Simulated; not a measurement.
# P2Tl2O8, revPBE: a self-consistent calculation at fixed positions

Program: an electronic-structure code (development build), plane waves with its own PAW datasets. The cell is strained, with displaced atoms. It was generated, and needn't be a real material.

## Input

Lengths are in Å, energies in eV and positions fractional. Keys for the starting density, mixing and convergence are left out.

```yaml
crystal:
  lattice:
    - [2.602026, 4.002819, -0.18125]
    - [2.54573, -3.964902, 0.093983]
    - [0.114377, 0.242968, -6.964923]
  atoms:
    - { symbol: P, position: [0.377021, 0.640812, 0.734986] }
    - { symbol: P, position: [0.666119, 0.376082, 0.252183] }
    - { symbol: Tl, position: [0.001659, 0.026498, 0.001261] }
    - { symbol: Tl, position: [0.026403, 0.992107, 0.501699] }
    - { symbol: O, position: [0.685041, 0.746756, 0.751507] }
    - { symbol: O, position: [0.282027, 0.25056, 0.231954] }
    - { symbol: O, position: [0.757934, 0.721983, 0.257349] }
    - { symbol: O, position: [0.244864, 0.276818, 0.747408] }
    - { symbol: O, position: [0.263854, 0.752588, 0.93612] }
    - { symbol: O, position: [0.740822, 0.222329, 0.427167] }
    - { symbol: O, position: [0.769087, 0.265051, 0.080719] }
    - { symbol: O, position: [0.220863, 0.719188, 0.565302] }
kpoints:
  mp_grid: { grid: [4, 4, 3], shift: [0.5, 0.0, 0.0] }
magnetization:
  spin_polarized: false
scf:
  occupations: { method: fermi_dirac, width: 0.0101 }
  lower_state_search: "off"
hamiltonian:
  pseudopotentials: { kind: paw }
  xc: revpbe
basis:
  ecutwfc: 420
```

## Result

- Free energy: -28969.4165 eV per cell, -2414.1180 eV per atom (its zero depends on the PAW datasets)
- Energy extrapolated to zero smearing: -28969.4165 eV per cell
- Valence electrons: 84
- k-points at the start of the run: 24
- Spin: not polarised

Electrons near each atom are the smooth valence density's integral over a sphere (radii in Å: P 1.39, Tl 1.40, O 0.95). The spheres may overlap, only waves up to 11 Å⁻¹ are summed, and the values aren't ionic charges.

| Atom | Electrons |
|---|---|
| P 1 | 10.19 |
| P 2 | 9.80 |
| Tl 3 | 11.60 |
| Tl 4 | 11.51 |
| O 5 | 6.13 |
| O 6 | 5.81 |
| O 7 | 5.96 |
| O 8 | 5.94 |
| O 9 | 5.83 |
| O 10 | 5.86 |
| O 11 | 6.14 |
| O 12 | 5.93 |

Long-wave Fourier components of the smooth valence density, as its integral over the cell times exp(-iG·r), in electrons:

| h k l | d, Å | Re | Im |
|---|---|---|---|
| 0 0 1 | 6.950 | -0.17 | -0.77 |
| 1 0 0 | 4.345 | 12.9 | -1.49 |
| 0 1 0 | 4.295 | 12.0 | -0.87 |
| 1 -1 0 | 3.976 | 15.2 | 1.52 |
| 1 0 1 | 3.797 | 12.4 | -1.03 |
| 0 1 -1 | 3.670 | 11.8 | -1.97 |
| 0 1 1 | 3.637 | -11.9 | -2.68 |
| 1 0 -1 | 3.581 | -12.6 | 1.90 |
| 1 -1 1 | 3.559 | -8.27 | 3.41 |
| 0 0 2 | 3.475 | 4.55 | -1.64 |
| 1 -1 -1 | 3.353 | 8.66 | 1.65 |
| 1 0 2 | 2.804 | 15.4 | -3.58 |
| 0 1 -2 | 2.715 | 16.8 | -1.38 |
| 1 -1 2 | 2.711 | -14.7 | -0.98 |

This state isn't known to be the ground state.
